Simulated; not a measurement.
# Dy2Cl2O4H4, r2SCAN: a self-consistent calculation at fixed positions

Program: an electronic-structure code (development build), plane waves with its own PAW datasets. The cell is a known structure type with other elements put in, at an estimated volume. It was generated, and needn't be a real material.

## Input

Lengths are in Å, energies in eV and positions fractional. Keys for the starting density, mixing and convergence are left out.

```yaml
crystal:
  lattice:
    - [6.11758, 0.0, 0.0]
    - [0.0, 3.688209, 0.0]
    - [-2.295074, 0.0, 6.211722]
  atoms:
    - { symbol: Dy, position: [0.29844, 0.25, 0.1233] }
    - { symbol: Dy, position: [0.70156, 0.75, 0.8767] }
    - { symbol: Cl, position: [0.2416, 0.75, 0.4347] }
    - { symbol: Cl, position: [0.7584, 0.25, 0.5653] }
    - { symbol: O, position: [0.1009, 0.75, 0.9135] }
    - { symbol: O, position: [0.8991, 0.25, 0.0865] }
    - { symbol: H, position: [0.1189, 0.75, 0.773] }
    - { symbol: H, position: [0.8811, 0.25, 0.227] }
    - { symbol: O, position: [0.5619, 0.75, 0.1646] }
    - { symbol: O, position: [0.4381, 0.25, 0.8354] }
    - { symbol: H, position: [0.687, 0.75, 0.3042] }
    - { symbol: H, position: [0.313, 0.25, 0.6958] }
kpoints:
  mp_grid: { grid: [3, 5, 3], shift: [0.0, 0.0, 0.5] }
magnetization:
  spin_polarized: false
scf:
  occupations: { method: fermi_dirac, width: 0.0436 }
  lower_state_search: standard
hamiltonian:
  pseudopotentials: { kind: paw }
  xc: r2scan
basis:
  ecutwfc: 500
```

## Result

- Free energy: -25747.5098 eV per cell, -2145.6258 eV per atom (its zero depends on the PAW datasets)
- Energy extrapolated to zero smearing: -25747.4072 eV per cell
- Valence electrons: 82
- k-points at the start of the run: 15
- Spin: not polarised

Electrons near each atom are the smooth valence density's integral over a sphere (radii in Å: Dy 1.40, Cl 1.28, O 0.95, H 0.66). The spheres may overlap, only waves up to 11 Å⁻¹ are summed, and the values aren't ionic charges.

| Atom | Electrons |
|---|---|
| Dy 1 | 17.73 |
| Dy 2 | 17.73 |
| Cl 3 | 6.27 |
| Cl 4 | 6.27 |
| O 5 | 5.90 |
| O 6 | 5.90 |
| H 7 | 1.03 |
| H 8 | 1.03 |
| O 9 | 5.90 |
| O 10 | 5.90 |
| H 11 | 1.03 |
| H 12 | 1.03 |

Long-wave Fourier components of the smooth valence density, as its integral over the cell times exp(-iG·r), in electrons:

| h k l | d, Å | Re | Im |
|---|---|---|---|
| 0 0 1 | 6.212 | 29.0 | 0.00 |
| 1 0 0 | 5.738 | -10.4 | 0.00 |
| 1 0 -1 | 5.210 | 12.4 | 0.00 |
| 1 0 1 | 3.634 | -18.3 | 0.00 |
| 1 0 -2 | 3.242 | 19.1 | 0.00 |
| 0 1 1 | 3.171 | -12.0 | 0.00 |
| 0 1 -1 | 3.171 | 12.0 | 0.00 |
| 0 0 2 | 3.106 | 3.72 | 0.00 |
| 1 1 0 | 3.103 | -15.3 | 0.00 |
| 1 -1 0 | 3.103 | 15.3 | 0.00 |
| 2 0 -1 | 3.036 | -11.5 | 0.00 |
| 1 1 -1 | 3.010 | -13.6 | 0.00 |
| 1 -1 -1 | 3.010 | 13.6 | 0.00 |
| 2 0 0 | 2.869 | -18.1 | 0.00 |

This state isn't known to be the ground state.
